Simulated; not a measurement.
# Y4F4S4, r2SCAN: a self-consistent calculation at fixed positions

Program: an electronic-structure code (development build), plane waves with its own PAW datasets. The cell is a slab in vacuum. It was generated, and needn't be a real material.

## Input

Lengths are in Å, energies in eV and positions fractional. Keys for the starting density, mixing and convergence are left out.

```yaml
crystal:
  lattice:
    - [17.211996, 0.0, 0.0]
    - [-0.18461, -4.092532, 0.0]
    - [0.0, 0.0, 12.4796]
  atoms:
    - { symbol: "Y", position: [0.010107, 0.855396, 0.04024] }
    - { symbol: "Y", position: [0.506947, 0.928687, 0.033941] }
    - { symbol: F, position: [0.246543, 0.937184, 0.052002] }
    - { symbol: F, position: [0.743806, 0.885056, 0.035447] }
    - { symbol: "Y", position: [0.257204, 0.347508, 0.139661] }
    - { symbol: "Y", position: [0.747228, 0.946476, 0.252348] }
    - { symbol: F, position: [0.756207, 0.415531, 0.150988] }
    - { symbol: F, position: [0.252562, 0.882378, 0.244693] }
    - { symbol: S, position: [0.069864, 0.431864, 0.154337] }
    - { symbol: S, position: [0.604204, 0.828291, 0.254044] }
    - { symbol: S, position: [0.412723, 0.38003, 0.149643] }
    - { symbol: S, position: [0.904852, 0.954291, 0.243907] }
kpoints:
  mp_grid: { grid: [1, 5, 1], shift: [0.5, 0.0, 0.0] }
magnetization:
  spin_polarized: false
scf:
  occupations: { method: cold, width: 0.2301 }
  lower_state_search: "off"
hamiltonian:
  pseudopotentials: { kind: paw }
  xc: r2scan
basis:
  ecutwfc: 500
```

## Result

- Free energy: -22309.3085 eV per cell, -1859.1090 eV per atom (its zero depends on the PAW datasets)
- Energy extrapolated to zero smearing: -22309.3126 eV per cell
- Valence electrons: 96
- k-points at the start of the run: 3
- Spin: not polarised

Electrons near each atom are the smooth valence density's integral over a sphere (radii in Å: Y 1.40, F 0.96, S 1.32). The spheres may overlap, only waves up to 11 Å⁻¹ are summed, and the values aren't ionic charges.

| Atom | Electrons |
|---|---|
| Y 1 | 8.70 |
| Y 2 | 8.51 |
| F 3 | 6.76 |
| F 4 | 6.59 |
| Y 5 | 8.76 |
| Y 6 | 8.73 |
| F 7 | 6.66 |
| F 8 | 6.70 |
| S 9 | 5.24 |
| S 10 | 5.18 |
| S 11 | 5.21 |
| S 12 | 5.08 |

Long-wave Fourier components of the smooth valence density, as its integral over the cell times exp(-iG·r), in electrons:

| h k l | d, Å | Re | Im |
|---|---|---|---|
| 1 0 0 | 17.195 | -0.19 | 1.28 |
| 0 0 1 | 12.480 | 50.6 | -60.8 |
| 1 0 1 | 10.100 | 2.50 | -5.81 |
| 1 0 -1 | 10.100 | -2.55 | -4.82 |
| 2 0 0 | 8.597 | -18.3 | -1.06 |
| 2 0 1 | 7.080 | -2.22 | 18.3 |
| 2 0 -1 | 7.080 | -3.39 | -20.3 |
| 0 0 2 | 6.240 | -5.99 | -40.1 |
| 1 0 2 | 5.865 | -8.67 | -7.31 |
| 1 0 -2 | 5.865 | 7.41 | -4.88 |
| 3 0 0 | 5.731 | 3.83 | -1.11 |
| 3 0 1 | 5.208 | 2.72 | -8.58 |
| 3 0 -1 | 5.208 | -0.28 | -1.81 |
| 2 0 2 | 5.050 | 17.0 | 6.82 |

This state isn't known to be the ground state.
